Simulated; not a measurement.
# Ba2Zn2F8, r2SCAN: a self-consistent calculation at fixed positions

Program: an electronic-structure code (development build), plane waves with its own PAW datasets. The cell is strained, with displaced atoms. It was generated, and needn't be a real material.

## Input

Lengths are in Å, energies in eV and positions fractional. Keys for the starting density, mixing and convergence are left out.

```yaml
crystal:
  lattice:
    - [4.207685, 0.005363, 0.062745]
    - [2.094547, -7.311736, -0.154656]
    - [-0.087391, -0.149488, -5.957343]
  atoms:
    - { symbol: Ba, position: [0.840646, 0.314079, 0.548666] }
    - { symbol: Ba, position: [0.167378, 0.73096, 0.058593] }
    - { symbol: Zn, position: [0.38842, 0.198273, 0.022196] }
    - { symbol: Zn, position: [0.570144, 0.817518, 0.479642] }
    - { symbol: F, position: [0.296183, 0.374317, 0.792057] }
    - { symbol: F, position: [0.70222, 0.591447, 0.301048] }
    - { symbol: F, position: [0.350442, 0.323896, 0.266882] }
    - { symbol: F, position: [0.687734, 0.66577, 0.754501] }
    - { symbol: F, position: [0.431162, 0.056289, 0.660393] }
    - { symbol: F, position: [0.506082, 0.925303, 0.200524] }
    - { symbol: F, position: [0.889782, 0.168994, 0.961717] }
    - { symbol: F, position: [0.114171, 0.828878, 0.53045] }
kpoints:
  mp_grid: { grid: [5, 3, 3], shift: [0.0, 0.0, 0.0] }
magnetization:
  spin_polarized: false
scf:
  occupations: { method: fermi_dirac }
  lower_state_search: "off"
hamiltonian:
  pseudopotentials: { kind: paw }
  xc: r2scan
basis:
  ecutwfc: 500
```

## Result

- Free energy: -25074.2221 eV per cell, -2089.5185 eV per atom (its zero depends on the PAW datasets)
- Energy extrapolated to zero smearing: -25074.2221 eV per cell
- Valence electrons: 100
- k-points at the start of the run: 23
- Spin: not polarised

Electrons near each atom are the smooth valence density's integral over a sphere (radii in Å: Ba 1.40, Zn 1.40, F 0.96). The spheres may overlap, only waves up to 11 Å⁻¹ are summed, and the values aren't ionic charges.

| Atom | Electrons |
|---|---|
| Ba 1 | 7.39 |
| Ba 2 | 7.31 |
| Zn 3 | 11.98 |
| Zn 4 | 12.08 |
| F 5 | 6.79 |
| F 6 | 6.78 |
| F 7 | 6.80 |
| F 8 | 6.74 |
| F 9 | 6.72 |
| F 10 | 6.81 |
| F 11 | 6.73 |
| F 12 | 6.74 |

Long-wave Fourier components of the smooth valence density, as its integral over the cell times exp(-iG·r), in electrons:

| h k l | d, Å | Re | Im |
|---|---|---|---|
| 0 1 0 | 7.307 | 5.98 | -0.43 |
| 0 0 1 | 5.950 | -2.79 | -0.74 |
| 0 1 1 | 4.732 | 5.03 | -17.9 |
| 0 1 -1 | 4.504 | -5.04 | -18.0 |
| 1 0 0 | 4.044 | -22.5 | -3.94 |
| 1 1 0 | 4.041 | -19.7 | -5.62 |
| 0 2 0 | 3.654 | -23.6 | 4.52 |
| 1 0 -1 | 3.412 | 2.52 | -16.1 |
| 1 1 -1 | 3.365 | 1.90 | 11.9 |
| 1 1 1 | 3.321 | 0.89 | 15.3 |
| 1 0 1 | 3.280 | 2.67 | -3.54 |
| 1 -1 0 | 3.186 | 5.41 | -4.23 |
| 0 2 1 | 3.186 | 2.19 | -18.8 |
| 1 2 0 | 3.182 | 11.6 | 0.81 |

This state isn't known to be the ground state.
